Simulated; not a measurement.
# TiLiO2, PBE0: a self-consistent calculation at fixed positions

Program: an electronic-structure code (development build), plane waves with its own PAW datasets. The cell is a known structure type with other elements put in, at an estimated volume. It was generated, and needn't be a real material.

## Input

Lengths are in Å, energies in eV and positions fractional. Keys for the starting density, mixing and convergence are left out.

```yaml
crystal:
  lattice:
    - [3.050659, 0.0, 0.0]
    - [-1.525329, 2.641951, 0.0]
    - [-1.525329, 0.88065, 4.815061]
  atoms:
    - { symbol: Ti, position: [0.0, 0.0, 0.0], spin: 1.0 }
    - { symbol: Li, position: [0.5, 0.5, 0.5], spin: 0.0 }
    - { symbol: O, position: [0.25, 0.75, 0.75], spin: 0.0 }
    - { symbol: O, position: [0.75, 0.25, 0.25], spin: 0.0 }
kpoints:
  mp_grid: { grid: [7, 7, 4], shift: [0, 0, 0] }
magnetization:
  spin_polarized: true
scf:
  occupations: { method: fermi_dirac }
hamiltonian:
  pseudopotentials: { kind: paw }
  xc: pbe0
basis:
  ecutwfc: 420
```

## Result

- Free energy: -3844.2249 eV per cell, -961.0562 eV per atom (its zero depends on the PAW datasets)
- Energy extrapolated to zero smearing: -3844.2249 eV per cell
- Valence electrons: 27
- k-points at the start of the run: 60
- Spin: collinear
- Total spin moment of the cell: about 1.0 μB

Electrons near each atom are the smooth valence density's integral over a sphere (radii in Å: Ti 1.40, Li 1.40, O 0.95). The spheres may overlap, only waves up to 11 Å⁻¹ are summed, and the values aren't ionic charges. The spin moments are the program's own, from other spheres that don't overlap.

| Atom | Electrons | Spin moment, μB |
|---|---|---|
| Ti 1 | 11.12 | 0.72 |
| Li 2 | 3.31 | 0.00 |
| O 3 | 5.73 | 0.02 |
| O 4 | 5.73 | 0.02 |

Long-wave Fourier components of the smooth valence density, as its integral over the cell times exp(-iG·r), in electrons:

| h k l | d, Å | Re | Im |
|---|---|---|---|
| 0 0 1 | 4.815 | 7.08 | 0.00 |
| 0 1 0 | 2.599 | 4.58 | 0.00 |
| 1 0 0 | 2.599 | 4.65 | 0.00 |
| 1 -1 -1 | 2.599 | 4.65 | 0.00 |
| 0 1 1 | 2.481 | -0.12 | 0.00 |
| 0 0 2 | 2.408 | 0.09 | 0.00 |
| 0 1 -1 | 2.132 | 13.4 | 0.00 |
| 1 0 1 | 2.132 | 13.4 | 0.00 |
| 1 -1 -2 | 2.132 | 13.4 | 0.00 |
| 0 1 2 | 1.950 | 3.05 | 0.00 |
| 1 0 -2 | 1.950 | 3.27 | 0.00 |
| 1 -1 1 | 1.950 | 3.27 | 0.00 |
| 0 1 -2 | 1.626 | 2.37 | 0.00 |
| 1 0 2 | 1.626 | 2.24 | 0.00 |

This state isn't known to be the ground state. A hybrid can settle in a wrong state on a partly filled d or f shell, so these values are doubtful.
